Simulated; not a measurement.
# La2Pd4Si4, PBE: a self-consistent calculation at fixed positions

Program: an electronic-structure code (development build), plane waves with its own PAW datasets. The cell is disordered. It was generated, and needn't be a real material.

## Input

Lengths are in Å, energies in eV and positions fractional. Keys for the starting density, mixing and convergence are left out.

```yaml
crystal:
  lattice:
    - [5.169994, -0.684194, 0.6743]
    - [-1.22975, 6.315593, -0.090209]
    - [-1.359046, -0.311161, 5.594714]
  atoms:
    - { symbol: La, position: [0.262304, 0.846629, 0.51605] }
    - { symbol: La, position: [0.862736, 0.434409, 0.779172] }
    - { symbol: Pd, position: [0.286379, 0.233382, 0.807323] }
    - { symbol: Pd, position: [0.457533, 0.299423, 0.374142] }
    - { symbol: Pd, position: [0.024924, 0.068254, 0.144833] }
    - { symbol: Pd, position: [0.797425, 0.876017, 0.753581] }
    - { symbol: Si, position: [0.859645, 0.524883, 0.247386] }
    - { symbol: Si, position: [0.267469, 0.535689, 0.157513] }
    - { symbol: Si, position: [0.710521, 0.799285, 0.337607] }
    - { symbol: Si, position: [0.583638, 0.101621, 0.063509] }
kpoints:
  mp_grid: { grid: [4, 3, 3], shift: [0.0, 0.0, 0.5] }
magnetization:
  spin_polarized: false
scf:
  occupations: { method: fermi_dirac }
  lower_state_search: "off"
hamiltonian:
  pseudopotentials: { kind: paw }
  xc: pbe
basis:
  ecutwfc: 420
```

## Result

- Free energy: -42936.0772 eV per cell, -4293.6077 eV per atom (its zero depends on the PAW datasets)
- Energy extrapolated to zero smearing: -42936.0024 eV per cell
- Valence electrons: 110
- k-points at the start of the run: 19
- Spin: not polarised

Electrons near each atom are the smooth valence density's integral over a sphere (radii in Å: La 1.40, Pd 1.40, Si 1.40). The spheres may overlap, only waves up to 11 Å⁻¹ are summed, and the values aren't ionic charges.

| Atom | Electrons |
|---|---|
| La 1 | 8.51 |
| La 2 | 8.48 |
| Pd 3 | 17.50 |
| Pd 4 | 17.69 |
| Pd 5 | 17.65 |
| Pd 6 | 17.45 |
| Si 7 | 3.96 |
| Si 8 | 3.63 |
| Si 9 | 3.83 |
| Si 10 | 3.54 |

Long-wave Fourier components of the smooth valence density, as the integral over the cell of the density times exp(-iG·r), in electrons:

| h k l | d, Å | Re | Im |
|---|---|---|---|
| 0 1 0 | 6.092 | 17.4 | -21.0 |
| 0 0 1 | 5.728 | 0.65 | 6.87 |
| 1 0 0 | 4.955 | 4.16 | -5.19 |
| 1 -1 0 | 4.643 | 35.5 | -11.5 |
| 0 1 -1 | 4.296 | 14.2 | -8.38 |
| 0 1 1 | 4.060 | 0.03 | -4.53 |
| 1 0 -1 | 3.976 | 23.6 | -1.09 |
| 1 -1 -1 | 3.723 | 12.9 | 7.76 |
| 1 0 1 | 3.554 | 9.28 | 4.84 |
| 1 -1 1 | 3.501 | 4.35 | 14.5 |
| 1 1 0 | 3.353 | -7.63 | 12.6 |
| 1 -2 0 | 3.072 | 34.3 | 24.6 |
| 0 2 0 | 3.046 | -10.4 | 12.9 |
| 1 1 -1 | 3.039 | 2.34 | 15.5 |

This state isn't known to be the ground state.
